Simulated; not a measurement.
# Ag4S6Ge2, r2SCAN: a self-consistent calculation at fixed positions

Program: an electronic-structure code (development build), plane waves with its own PAW datasets. The cell is a crystal's, with a point defect. It was generated, and needn't be a real material.

## Input

Lengths are in Å, energies in eV and positions fractional. Keys for the starting density, mixing and convergence are left out.

```yaml
crystal:
  lattice:
    - [5.970124, 3.616743, -0.013025]
    - [5.991146, -3.651757, 0.018095]
    - [-0.002727, 0.027889, -6.477101]
  atoms:
    - { symbol: Ag, position: [0.996739, 0.296271, 0.032398] }
    - { symbol: Ag, position: [0.989201, 0.693963, 0.523442] }
    - { symbol: Ag, position: [0.675923, 0.004958, 0.033118] }
    - { symbol: Ag, position: [0.334164, 0.977098, 0.504063] }
    - { symbol: S, position: [0.326023, 0.675886, 0.715862] }
    - { symbol: S, position: [0.691723, 0.309803, 0.192227] }
    - { symbol: S, position: [0.93651, 0.341787, 0.610159] }
    - { symbol: S, position: [0.047556, 0.673894, 0.091921] }
    - { symbol: Ge, position: [0.702727, 0.039489, 0.602259] }
    - { symbol: S, position: [0.333023, 0.947453, 0.09567] }
    - { symbol: S, position: [0.421117, 0.595969, 0.038642] }
    - { symbol: Ge, position: [0.566177, 0.424651, 0.539898] }
kpoints:
  mp_grid: { grid: [3, 3, 3], shift: [0.0, 0.0, 0.0] }
magnetization:
  spin_polarized: false
scf:
  occupations: { method: tetrahedron }
  lower_state_search: "off"
hamiltonian:
  pseudopotentials: { kind: paw }
  xc: r2scan
basis:
  ecutwfc: 500
```

## Result

- Free energy: -44451.4332 eV per cell, -3704.2861 eV per atom (its zero depends on the PAW datasets)
- Valence electrons: 140
- k-points at the start of the run: 14
- Spin: not polarised

Electrons near each atom are the smooth valence density's integral over a sphere (radii in Å: Ag 1.40, S 1.32, Ge 1.40). The spheres may overlap, only waves up to 11 Å⁻¹ are summed, and the values aren't ionic charges.

| Atom | Electrons |
|---|---|
| Ag 1 | 18.02 |
| Ag 2 | 18.00 |
| Ag 3 | 18.02 |
| Ag 4 | 17.89 |
| S 5 | 5.54 |
| S 6 | 5.46 |
| S 7 | 5.20 |
| S 8 | 5.14 |
| Ge 9 | 12.79 |
| S 10 | 5.26 |
| S 11 | 5.32 |
| Ge 12 | 13.18 |

Long-wave Fourier components of the smooth valence density, as the integral over the cell of the density times exp(-iG·r), in electrons:

| h k l | d, Å | Re | Im |
|---|---|---|---|
| 0 0 1 | 6.477 | -12.9 | 3.29 |
| 0 1 0 | 6.228 | 15.9 | -2.82 |
| 1 0 0 | 6.195 | 1.46 | 13.3 |
| 1 1 0 | 5.981 | -1.45 | 6.55 |
| 0 1 -1 | 4.507 | 5.69 | -16.7 |
| 1 0 1 | 4.492 | 7.21 | 5.64 |
| 0 1 1 | 4.472 | -2.19 | -18.3 |
| 1 0 -1 | 4.462 | 10.6 | 10.6 |
| 1 1 -1 | 4.396 | 1.08 | -10.6 |
| 1 1 1 | 4.392 | -11.7 | -4.36 |
| 1 -1 0 | 3.634 | -33.6 | 2.61 |
| 1 2 0 | 3.504 | -46.9 | 0.78 |
| 2 1 0 | 3.487 | -53.3 | 0.18 |
| 0 0 2 | 3.239 | 62.2 | -42.3 |

This state isn't known to be the ground state.
